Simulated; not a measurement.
# Si2Eu, PBE: a self-consistent calculation at fixed positions

Program: an electronic-structure code (development build), plane waves with its own PAW datasets. The cell matches entry 1524978 of the Crystallography Open Database, at 1.012 times its volume per atom.

## Input

Lengths are in Å, energies in eV and positions fractional. Keys for the starting density, mixing and convergence are left out.

```yaml
crystal:
  lattice:
    - [2.033977, 3.522946, 0.0]
    - [-2.033977, 3.522946, 0.0]
    - [0.0, 0.0, 4.499647]
  atoms:
    - { symbol: Si, position: [0.3333, 0.3334, 0.5] }
    - { symbol: Si, position: [0.6666, 0.6667, 0.5] }
    - { symbol: Eu, position: [0.0, 0.0, 0.0] }
kpoints:
  mp_grid: { grid: [5, 5, 4], shift: [0.0, 0.0, 0.5] }
magnetization:
  spin_polarized: false
scf:
  occupations: { method: fermi_dirac }
  lower_state_search: "off"
hamiltonian:
  pseudopotentials: { kind: paw }
  xc: pbe
basis:
  ecutwfc: 420
```

## Result

- Free energy: -10033.2569 eV per cell, -3344.4190 eV per atom (its zero depends on the PAW datasets)
- Energy extrapolated to zero smearing: -10032.8614 eV per cell
- Valence electrons: 25
- k-points at the start of the run: 18
- Spin: not polarised

Electrons near each atom are the smooth valence density's integral over a sphere (radii in Å: Si 1.40, Eu 1.40). The spheres may overlap, only waves up to 11 Å⁻¹ are summed, and the values aren't ionic charges.

| Atom | Electrons |
|---|---|
| Si 1 | 3.52 |
| Si 2 | 3.52 |
| Eu 3 | 14.73 |

Long-wave Fourier components of the smooth valence density, as its integral over the cell times exp(-iG·r), in electrons:

| h k l | d, Å | Re | Im |
|---|---|---|---|
| 0 0 1 | 4.500 | 8.18 | 0.00 |
| 0 1 0 | 3.523 | 9.33 | 0.00 |
| 1 0 0 | 3.523 | 9.33 | 0.00 |
| 1 1 0 | 3.523 | 9.33 | 0.00 |
| 0 1 1 | 2.774 | 9.72 | 0.00 |
| 0 1 -1 | 2.774 | 9.72 | 0.00 |
| 1 0 1 | 2.774 | 9.72 | 0.00 |
| 1 0 -1 | 2.774 | 9.72 | 0.00 |
| 1 1 1 | 2.774 | 9.72 | 0.00 |
| 1 1 -1 | 2.774 | 9.72 | 0.00 |
| 0 0 2 | 2.250 | 7.44 | 0.00 |
| 1 -1 0 | 2.034 | 6.16 | 0.00 |
| 1 2 0 | 2.034 | 6.16 | 0.00 |
| 2 1 0 | 2.034 | 6.16 | 0.00 |

This state isn't known to be the ground state.
